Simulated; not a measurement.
# TmPd2Si2, PBE +U: a self-consistent calculation at fixed positions

Program: an electronic-structure code (development build), plane waves with its own PAW datasets. The cell is strained, with displaced atoms. It was generated, and needn't be a real material.

## Input

Lengths are in Å, energies in eV and positions fractional. Keys for the starting density, mixing and convergence are left out.

```yaml
crystal:
  lattice:
    - [-0.021693, 4.19914, -0.047481]
    - [4.185049, -0.021693, 0.0138]
    - [2.065039, 2.145972, -4.959954]
  atoms:
    - { symbol: Tm, position: [0.994917, 0.007391, 0.998407], spin: 2.0 }
    - { symbol: Pd, position: [0.759667, 0.24582, 0.496952], spin: 1.0 }
    - { symbol: Pd, position: [0.251601, 0.741254, 0.500566], spin: 1.0 }
    - { symbol: Si, position: [0.376166, 0.373519, 0.254555] }
    - { symbol: Si, position: [0.632988, 0.615888, 0.74798] }
kpoints:
  mp_grid: { grid: [5, 5, 4], shift: [0.0, 0.5, 0.0] }
magnetization:
  spin_polarized: true
scf:
  occupations: { method: fermi_dirac, width: 0.0387 }
hamiltonian:
  pseudopotentials: { kind: paw }
  xc: pbe
  hubbard:
    projectors: all-electron-ortho-atomic
    sites:
      - { species: Pd, l: d, u_eff: 3.28 }
      - { species: Tm, l: f, u_eff: 4.88 }
basis:
  ecutwfc: 420
```

## Result

- Free energy: -28130.2759 eV per cell, -5626.0552 eV per atom (its zero depends on the PAW datasets)
- Energy extrapolated to zero smearing: -28130.2690 eV per cell
- Valence electrons: 67
- k-points at the start of the run: 51
- Spin: collinear
- Total spin moment of the cell: about 1.1 μB

Electrons near each atom are the smooth valence density's integral over a sphere (radii in Å: Tm 1.40, Pd 1.40, Si 1.40). The spheres may overlap, only waves up to 11 Å⁻¹ are summed, and the values aren't ionic charges. The spin moments are the program's own, from other spheres that don't overlap.

| Atom | Electrons | Spin moment, μB |
|---|---|---|
| Tm 1 | 20.90 | 1.09 |
| Pd 2 | 17.65 | 0.00 |
| Pd 3 | 17.65 | 0.00 |
| Si 4 | 3.64 | 0.00 |
| Si 5 | 3.61 | 0.00 |

Long-wave Fourier components of the smooth valence density, as its integral over the cell times exp(-iG·r), in electrons:

| h k l | d, Å | Re | Im |
|---|---|---|---|
| 0 0 1 | 4.942 | -11.0 | -0.04 |
| 1 0 1 | 3.896 | 14.9 | 0.87 |
| 0 1 0 | 3.863 | 14.8 | -0.94 |
| 0 1 1 | 3.845 | 15.5 | -0.72 |
| 1 0 0 | 3.833 | 16.0 | 0.62 |
| 1 -1 0 | 2.979 | -5.41 | 2.88 |
| 1 1 1 | 2.949 | -5.38 | -0.38 |
| 1 0 2 | 2.621 | 15.5 | 0.72 |
| 0 1 -1 | 2.597 | 15.8 | -0.77 |
| 0 1 2 | 2.581 | 15.5 | -0.36 |
| 1 -1 1 | 2.575 | 34.7 | -0.13 |
| 1 0 -1 | 2.564 | 14.4 | 0.33 |
| 1 1 2 | 2.545 | 34.3 | 0.50 |
| 1 -1 -1 | 2.528 | 34.0 | -0.70 |

This state isn't known to be the ground state. An open f shell has many self-consistent states, and a run often ends in a higher one.
